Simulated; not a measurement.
# Lu2I2O2, r2SCAN: a self-consistent calculation at fixed positions

Program: an electronic-structure code (development build), plane waves with its own PAW datasets. The cell is a slab in vacuum. It was generated, and needn't be a real material.

## Input

Lengths are in Å, energies in eV and positions fractional. Keys for the starting density, mixing and convergence are left out.

```yaml
crystal:
  lattice:
    - [3.988171, 0.0, 0.0]
    - [0.073206, -4.073164, 0.0]
    - [0.0, 0.0, 24.37121957]
  atoms:
    - { symbol: Lu, position: [0.760329, 0.751715, 0.34877204] }
    - { symbol: Lu, position: [0.260043, 0.245933, 0.43403315] }
    - { symbol: I, position: [0.260501, 0.198356, 0.65122796] }
    - { symbol: I, position: [0.692719, 0.688608, 0.5130872] }
    - { symbol: O, position: [0.218095, 0.771316, 0.38432042] }
    - { symbol: O, position: [0.752453, 0.225124, 0.38767749] }
kpoints:
  mp_grid: { grid: [5, 5, 1], shift: [0.5, 0.5, 0.0] }
magnetization:
  spin_polarized: false
scf:
  occupations: { method: fermi_dirac }
  lower_state_search: "off"
hamiltonian:
  pseudopotentials: { kind: paw }
  xc: r2scan
efield:
  axis: 3
  dipole_correction: true
basis:
  ecutwfc: 500
```

## Result

- Free energy: -45688.3680 eV per cell, -7614.7280 eV per atom (its zero depends on the PAW datasets)
- Energy extrapolated to zero smearing: -45688.3000 eV per cell
- Valence electrons: 96
- k-points at the start of the run: 13
- Spin: not polarised

Electrons near each atom are the smooth valence density's integral over a sphere (radii in Å: Lu 1.40, I 1.40, O 0.95). The spheres may overlap, only waves up to 11 Å⁻¹ are summed, and the values aren't ionic charges.

| Atom | Electrons |
|---|---|
| Lu 1 | 23.02 |
| Lu 2 | 22.73 |
| I 3 | 14.90 |
| I 4 | 15.09 |
| O 5 | 5.78 |
| O 6 | 5.76 |

Long-wave Fourier components of the smooth valence density, as the integral over the cell of the density times exp(-iG·r), in electrons:

| h k l | d, Å | Re | Im |
|---|---|---|---|
| 0 0 1 | 24.371 | -72.7 | -22.9 |
| 0 0 2 | 12.186 | 20.9 | 34.2 |
| 0 0 3 | 8.124 | 21.0 | -30.2 |
| 0 0 4 | 6.093 | -28.2 | 15.9 |
| 0 0 5 | 4.874 | 6.41 | -0.94 |
| 0 1 0 | 4.073 | 1.49 | -0.16 |
| 0 0 6 | 4.062 | 17.8 | -7.54 |
| 0 1 1 | 4.017 | 17.5 | 3.35 |
| 0 1 -1 | 4.017 | -16.1 | 0.44 |
| 1 0 0 | 3.987 | -4.05 | -0.61 |
| 1 0 1 | 3.935 | 21.4 | -0.34 |
| 1 0 -1 | 3.935 | -12.6 | 4.22 |
| 0 1 2 | 3.863 | -18.5 | -5.51 |
| 0 1 -2 | 3.863 | 7.86 | -3.77 |

This state isn't known to be the ground state.
